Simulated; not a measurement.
# SbFCa3, a composed functional: a self-consistent calculation at fixed positions

Program: an electronic-structure code (development build), plane waves with its own PAW datasets. The cell is a known structure type with other elements put in, at an estimated volume. It was generated, and needn't be a real material.

## Input

Lengths are in Å, energies in eV and positions fractional. Keys for the starting density, mixing and convergence are left out.

```yaml
crystal:
  lattice:
    - [4.825824, 0.0, 0.0]
    - [0.0, 4.825824, 0.0]
    - [0.0, 0.0, 4.825824]
  atoms:
    - { symbol: Sb, position: [0.5, 0.5, 0.5] }
    - { symbol: F, position: [0.0, 0.0, 0.0] }
    - { symbol: Ca, position: [0.0, 0.5, 0.5] }
    - { symbol: Ca, position: [0.5, 0.0, 0.5] }
    - { symbol: Ca, position: [0.5, 0.5, 0.0] }
kpoints:
  mp_grid: { grid: [4, 4, 4], shift: [0.5, 0.5, 0.5] }
magnetization:
  spin_polarized: false
scf:
  occupations: { method: fermi_dirac }
  lower_state_search: "off"
hamiltonian:
  pseudopotentials: { kind: paw }
  xc: { exchange: r2scan, correlation: pbesol }
basis:
  ecutwfc: 500
```

## Result

- Free energy: -12787.3463 eV per cell, -2557.4693 eV per atom (its zero depends on the PAW datasets)
- Energy extrapolated to zero smearing: -12787.2744 eV per cell
- Valence electrons: 52
- k-points at the start of the run: 4
- Spin: not polarised

Electrons near each atom are the smooth valence density's integral over a sphere (radii in Å: Sb 1.40, F 0.96, Ca 1.40). The spheres may overlap, only waves up to 11 Å⁻¹ are summed, and the values aren't ionic charges.

| Atom | Electrons |
|---|---|
| Sb 1 | 14.30 |
| F 2 | 6.61 |
| Ca 3 | 8.98 |
| Ca 4 | 8.98 |
| Ca 5 | 8.98 |

Long-wave Fourier components of the smooth valence density, as its integral over the cell times exp(-iG·r), in electrons:

| h k l | d, Å | Re | Im |
|---|---|---|---|
| 0 0 1 | 4.826 | -13.3 | 0.00 |
| 0 1 0 | 4.826 | -13.3 | 0.00 |
| 1 0 0 | 4.826 | -13.3 | 0.00 |
| 0 1 1 | 3.412 | 9.87 | 0.00 |
| 0 1 -1 | 3.412 | 9.87 | 0.00 |
| 1 0 1 | 3.412 | 9.87 | 0.00 |
| 1 0 -1 | 3.412 | 9.87 | 0.00 |
| 1 1 0 | 3.412 | 9.87 | 0.00 |
| 1 -1 0 | 3.412 | 9.87 | 0.00 |
| 1 1 1 | 2.786 | 12.9 | 0.00 |
| 1 1 -1 | 2.786 | 12.9 | 0.00 |
| 1 -1 1 | 2.786 | 12.9 | 0.00 |
| 1 -1 -1 | 2.786 | 12.9 | 0.00 |
| 0 0 2 | 2.413 | 25.7 | 0.00 |

This state isn't known to be the ground state.
